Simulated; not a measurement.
# Sm4Ge6Li4, a composed functional: a self-consistent calculation at fixed positions

Program: an electronic-structure code (development build), plane waves with its own PAW datasets. The cell matches entry 4328554 of the Crystallography Open Database, at 1.020 times its volume per atom.

## Input

Lengths are in Å, energies in eV and positions fractional. Keys for the starting density, mixing and convergence are left out.

```yaml
crystal:
  lattice:
    - [4.400186, 0.0, 0.0]
    - [2.200093, -9.306614, 0.0]
    - [0.0, 0.0, -6.884398]
  atoms:
    - { symbol: Sm, position: [0.44795, 0.1041, 0.75] }
    - { symbol: Sm, position: [0.55205, 0.8959, 0.25] }
    - { symbol: Sm, position: [0.65767, 0.68466, 0.75] }
    - { symbol: Sm, position: [0.34233, 0.31534, 0.25] }
    - { symbol: Ge, position: [0.06202, 0.87596, 0.93314] }
    - { symbol: Ge, position: [0.93798, 0.12404, 0.43314] }
    - { symbol: Ge, position: [0.93798, 0.12404, 0.06686] }
    - { symbol: Ge, position: [0.06202, 0.87596, 0.56686] }
    - { symbol: Ge, position: [0.2798, 0.4404, 0.75] }
    - { symbol: Ge, position: [0.7202, 0.5596, 0.25] }
    - { symbol: Li, position: [0.1912, 0.6176, 0.4359] }
    - { symbol: Li, position: [0.8088, 0.3824, 0.9359] }
    - { symbol: Li, position: [0.8088, 0.3824, 0.5641] }
    - { symbol: Li, position: [0.1912, 0.6176, 0.0641] }
kpoints:
  mp_grid: { grid: [4, 2, 3], shift: [0.0, 0.0, 0.5] }
magnetization:
  spin_polarized: false
scf:
  occupations: { method: cold, width: 0.215 }
hamiltonian:
  pseudopotentials: { kind: paw }
  xc: { exchange: r2scan, correlation: pbe }
basis:
  ecutwfc: 500
```

## Result

- Free energy: -59653.2831 eV per cell, -4260.9488 eV per atom (its zero depends on the PAW datasets)
- Energy extrapolated to zero smearing: -59653.3520 eV per cell
- Valence electrons: 160
- k-points at the start of the run: 12
- Spin: not polarised

Electrons near each atom are the smooth valence density's integral over a sphere (radii in Å: Sm 1.40, Ge 1.40, Li 1.40). The spheres may overlap, only waves up to 11 Å⁻¹ are summed, and the values aren't ionic charges.

| Atom | Electrons |
|---|---|
| Sm 1 | 13.69 |
| Sm 2 | 13.69 |
| Sm 3 | 13.68 |
| Sm 4 | 13.68 |
| Ge 5 | 13.13 |
| Ge 6 | 13.13 |
| Ge 7 | 13.13 |
| Ge 8 | 13.13 |
| Ge 9 | 13.03 |
| Ge 10 | 13.03 |
| Li 11 | 2.96 |
| Li 12 | 2.96 |
| Li 13 | 2.96 |
| Li 14 | 2.96 |

Long-wave Fourier components of the smooth valence density, as its integral over the cell times exp(-iG·r), in electrons:

| h k l | d, Å | Re | Im |
|---|---|---|---|
| 0 1 0 | 9.307 | 16.4 | 0.00 |
| 0 1 1 | 5.535 | -10.4 | 0.00 |
| 0 1 -1 | 5.535 | 10.4 | 0.00 |
| 0 2 0 | 4.653 | 8.72 | 0.00 |
| 1 0 0 | 4.282 | 7.27 | 0.00 |
| 1 1 0 | 4.282 | 7.25 | 0.00 |
| 0 2 1 | 3.855 | -0.51 | 0.00 |
| 0 2 -1 | 3.855 | 0.51 | 0.00 |
| 1 0 1 | 3.636 | 14.4 | 0.00 |
| 1 0 -1 | 3.636 | -14.4 | 0.00 |
| 1 1 1 | 3.636 | -14.4 | 0.00 |
| 1 1 -1 | 3.636 | 14.4 | 0.00 |
| 1 2 0 | 3.589 | 29.2 | 0.00 |
| 1 -1 0 | 3.589 | 29.2 | 0.00 |

This state isn't known to be the ground state.
